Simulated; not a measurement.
# S4Nb2Na2, r2SCAN: a self-consistent calculation at fixed positions

Program: an electronic-structure code (development build), plane waves with its own PAW datasets. The cell is a known structure type with other elements put in, at an estimated volume. It was generated, and needn't be a real material.

## Input

Lengths are in Å, energies in eV and positions fractional. Keys for the starting density, mixing and convergence are left out.

```yaml
crystal:
  lattice:
    - [1.658898, 2.873291, 0.0]
    - [-1.658898, 2.873291, 0.0]
    - [0.0, 0.0, 14.66664]
  atoms:
    - { symbol: S, position: [0.3333, 0.3334, 0.141] }
    - { symbol: S, position: [0.6666, 0.6667, 0.641] }
    - { symbol: S, position: [0.3333, 0.3334, 0.359] }
    - { symbol: S, position: [0.6667, 0.6667, 0.859] }
    - { symbol: Nb, position: [0.0, 0.0, 0.25] }
    - { symbol: Nb, position: [0.0, 0.0, 0.75] }
    - { symbol: Na, position: [0.0, 0.0, 0.0] }
    - { symbol: Na, position: [0.0, 0.0, 0.5] }
kpoints:
  mp_grid: { grid: [6, 6, 2], shift: [0.0, 0.0, 0.0] }
magnetization:
  spin_polarized: false
scf:
  occupations: { method: methfessel_paxton, width: 0.0236 }
  lower_state_search: "off"
hamiltonian:
  pseudopotentials: { kind: paw }
  xc: r2scan
basis:
  ecutwfc: 500
```

## Result

- Free energy: -15739.0147 eV per cell, -1967.3768 eV per atom (its zero depends on the PAW datasets)
- Energy extrapolated to zero smearing: -15739.0147 eV per cell
- Valence electrons: 68
- k-points at the start of the run: 26
- Spin: not polarised

Electrons near each atom are the smooth valence density's integral over a sphere (radii in Å: S 1.32, Nb 1.40, Na 1.40). The spheres may overlap, only waves up to 11 Å⁻¹ are summed, and the values aren't ionic charges.

| Atom | Electrons |
|---|---|
| S 1 | 5.56 |
| S 2 | 5.56 |
| S 3 | 5.56 |
| S 4 | 5.56 |
| Nb 5 | 11.45 |
| Nb 6 | 11.45 |
| Na 7 | 8.34 |
| Na 8 | 8.34 |

Long-wave Fourier components of the smooth valence density, as its integral over the cell times exp(-iG·r), in electrons:

| h k l | d, Å | Re | Im |
|---|---|---|---|
| 0 0 2 | 7.333 | -10.5 | 0.00 |
| 0 0 4 | 3.667 | 17.6 | 0.00 |
| 0 1 0 | 2.873 | 21.0 | 0.00 |
| 1 0 0 | 2.873 | 21.0 | 0.00 |
| 1 1 0 | 2.873 | 21.0 | 0.00 |
| 0 1 1 | 2.820 | -6.31 | 0.00 |
| 0 1 -1 | 2.820 | 6.31 | 0.00 |
| 1 0 1 | 2.820 | -6.30 | 0.00 |
| 1 0 -1 | 2.820 | 6.31 | 0.00 |
| 1 1 1 | 2.820 | 6.30 | 0.00 |
| 1 1 -1 | 2.820 | -6.31 | 0.00 |
| 0 1 2 | 2.675 | 1.80 | 0.00 |
| 0 1 -2 | 2.675 | 1.80 | 0.00 |
| 1 0 2 | 2.675 | 1.80 | 0.00 |

This state isn't known to be the ground state.
